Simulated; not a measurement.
# Sc4Si4La2, r2SCAN: a self-consistent calculation at fixed positions

Program: an electronic-structure code (development build), plane waves with its own PAW datasets. The cell is a known structure type with other elements put in, at an estimated volume. It was generated, and needn't be a real material.

## Input

Lengths are in Å, energies in eV and positions fractional. Keys for the starting density, mixing and convergence are left out.

```yaml
crystal:
  lattice:
    - [7.448694, 0.0, 0.0]
    - [0.0, 7.448694, 0.0]
    - [0.0, 0.0, 4.075828]
  atoms:
    - { symbol: Sc, position: [0.17314, 0.67314, 0.5] }
    - { symbol: Sc, position: [0.32686, 0.17314, 0.5] }
    - { symbol: Sc, position: [0.82686, 0.32686, 0.5] }
    - { symbol: Sc, position: [0.67314, 0.82686, 0.5] }
    - { symbol: Si, position: [0.37478, 0.87478, 0.0] }
    - { symbol: Si, position: [0.12522, 0.37478, 0.0] }
    - { symbol: Si, position: [0.62522, 0.12522, 0.0] }
    - { symbol: Si, position: [0.87478, 0.62522, 0.0] }
    - { symbol: La, position: [0.0, 0.0, 0.0] }
    - { symbol: La, position: [0.5, 0.5, 0.0] }
kpoints:
  mp_grid: { grid: [3, 3, 5], shift: [0.0, 0.0, 0.0] }
magnetization:
  spin_polarized: false
scf:
  occupations: { method: fermi_dirac }
  lower_state_search: "off"
hamiltonian:
  pseudopotentials: { kind: paw }
  xc: r2scan
basis:
  ecutwfc: 500
```

## Result

- Free energy: -23652.6868 eV per cell, -2365.2687 eV per atom (its zero depends on the PAW datasets)
- Energy extrapolated to zero smearing: -23652.5135 eV per cell
- Valence electrons: 82
- k-points at the start of the run: 9
- Spin: not polarised

Electrons near each atom are the smooth valence density's integral over a sphere (radii in Å: Sc 1.40, Si 1.40, La 1.40). The spheres may overlap, only waves up to 11 Å⁻¹ are summed, and the values aren't ionic charges.

| Atom | Electrons |
|---|---|
| Sc 1 | 9.40 |
| Sc 2 | 9.40 |
| Sc 3 | 9.40 |
| Sc 4 | 9.40 |
| Si 5 | 3.33 |
| Si 6 | 3.33 |
| Si 7 | 3.33 |
| Si 8 | 3.33 |
| La 9 | 8.37 |
| La 10 | 8.37 |

Long-wave Fourier components of the smooth valence density, as its integral over the cell times exp(-iG·r), in electrons:

| h k l | d, Å | Re | Im |
|---|---|---|---|
| 1 1 0 | 5.267 | 2.25 | 0.00 |
| 1 -1 0 | 5.267 | 2.25 | 0.00 |
| 0 0 1 | 4.076 | -10.6 | 0.00 |
| 0 2 0 | 3.724 | -5.96 | 0.00 |
| 2 0 0 | 3.724 | -5.96 | 0.00 |
| 1 2 0 | 3.331 | -15.7 | 0.00 |
| 1 -2 0 | 3.331 | 15.7 | 0.00 |
| 2 1 0 | 3.331 | 15.7 | 0.00 |
| 2 -1 0 | 3.331 | -15.7 | 0.00 |
| 1 1 1 | 3.223 | 12.1 | 0.00 |
| 1 1 -1 | 3.223 | 12.1 | 0.00 |
| 1 -1 1 | 3.223 | 12.1 | 0.00 |
| 1 -1 -1 | 3.223 | 12.1 | 0.00 |
| 0 2 1 | 2.749 | 19.9 | 0.00 |

This state isn't known to be the ground state.
